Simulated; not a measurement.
# NS2Cl5SbBr, a composed functional: a self-consistent calculation at fixed positions

Program: an electronic-structure code (development build), plane waves with its own PAW datasets. The cell is a crystal's, with a point defect. It was generated, and needn't be a real material.

## Input

Lengths are in Å, energies in eV and positions fractional. Keys for the starting density, mixing and convergence are left out.

```yaml
crystal:
  lattice:
    - [-0.012422, -0.095378, 6.964212]
    - [4.579447, -3.97777, 3.527737]
    - [4.61554, 4.005367, -3.544075]
  atoms:
    - { symbol: "N", position: [0.997025, 0.500408, 0.502263] }
    - { symbol: S, position: [0.182699, 0.31682, 0.679818] }
    - { symbol: S, position: [0.804211, 0.687933, 0.322114] }
    - { symbol: Cl, position: [0.298282, 0.703315, 0.305502] }
    - { symbol: Cl, position: [0.691224, 0.303816, 0.698698] }
    - { symbol: Sb, position: [0.992534, 0.003004, 0.995623] }
    - { symbol: Cl, position: [0.238143, 0.177917, 0.181072] }
    - { symbol: Cl, position: [0.240407, 0.824186, 0.817605] }
    - { symbol: Cl, position: [0.761982, 0.180278, 0.173292] }
    - { symbol: Br, position: [0.763259, 0.821504, 0.822107] }
kpoints:
  mp_grid: { grid: [4, 3, 3], shift: [0.5, 0.5, 0.5] }
magnetization:
  spin_polarized: false
scf:
  occupations: { method: methfessel_paxton, width: 0.2393 }
  lower_state_search: "off"
hamiltonian:
  pseudopotentials: { kind: paw }
  xc: { exchange: r2scan, correlation: pbesol }
basis:
  ecutwfc: 500
```

## Result

- Free energy: -16946.5797 eV per cell, -1694.6580 eV per atom (its zero depends on the PAW datasets)
- Energy extrapolated to zero smearing: -16946.5797 eV per cell
- Valence electrons: 74
- k-points at the start of the run: 18
- Spin: not polarised

Electrons near each atom are the smooth valence density's integral over a sphere (radii in Å: N 1.02, S 1.32, Cl 1.28, Sb 1.40, Br 1.40). The spheres may overlap, only waves up to 11 Å⁻¹ are summed, and the values aren't ionic charges.

| Atom | Electrons |
|---|---|
| N 1 | 5.65 |
| S 2 | 6.11 |
| S 3 | 6.02 |
| Cl 4 | 6.26 |
| Cl 5 | 6.28 |
| Sb 6 | 13.38 |
| Cl 7 | 6.27 |
| Cl 8 | 6.26 |
| Cl 9 | 6.31 |
| Br 10 | 6.28 |

Long-wave Fourier components of the smooth valence density, as its integral over the cell times exp(-iG·r), in electrons:

| h k l | d, Å | Re | Im |
|---|---|---|---|
| 0 0 1 | 6.003 | 10.3 | 0.27 |
| 0 1 0 | 5.968 | 10.9 | -0.41 |
| 1 0 -1 | 5.560 | 10.8 | 0.49 |
| 1 1 0 | 5.541 | 11.4 | -0.21 |
| 1 1 -1 | 5.291 | 18.5 | -0.23 |
| 1 0 0 | 5.150 | 17.3 | 0.24 |
| 0 1 1 | 4.597 | 21.0 | -0.88 |
| 0 1 -1 | 3.943 | 20.2 | -0.65 |
| 1 0 -2 | 3.482 | 12.2 | 1.07 |
| 2 1 -1 | 3.481 | 11.5 | 1.94 |
| 1 2 0 | 3.459 | 13.0 | 0.33 |
| 1 1 1 | 3.432 | 12.5 | 1.08 |
| 1 -1 -1 | 3.427 | 11.3 | 1.05 |
| 1 1 -2 | 3.255 | 2.73 | -0.09 |

This state isn't known to be the ground state.
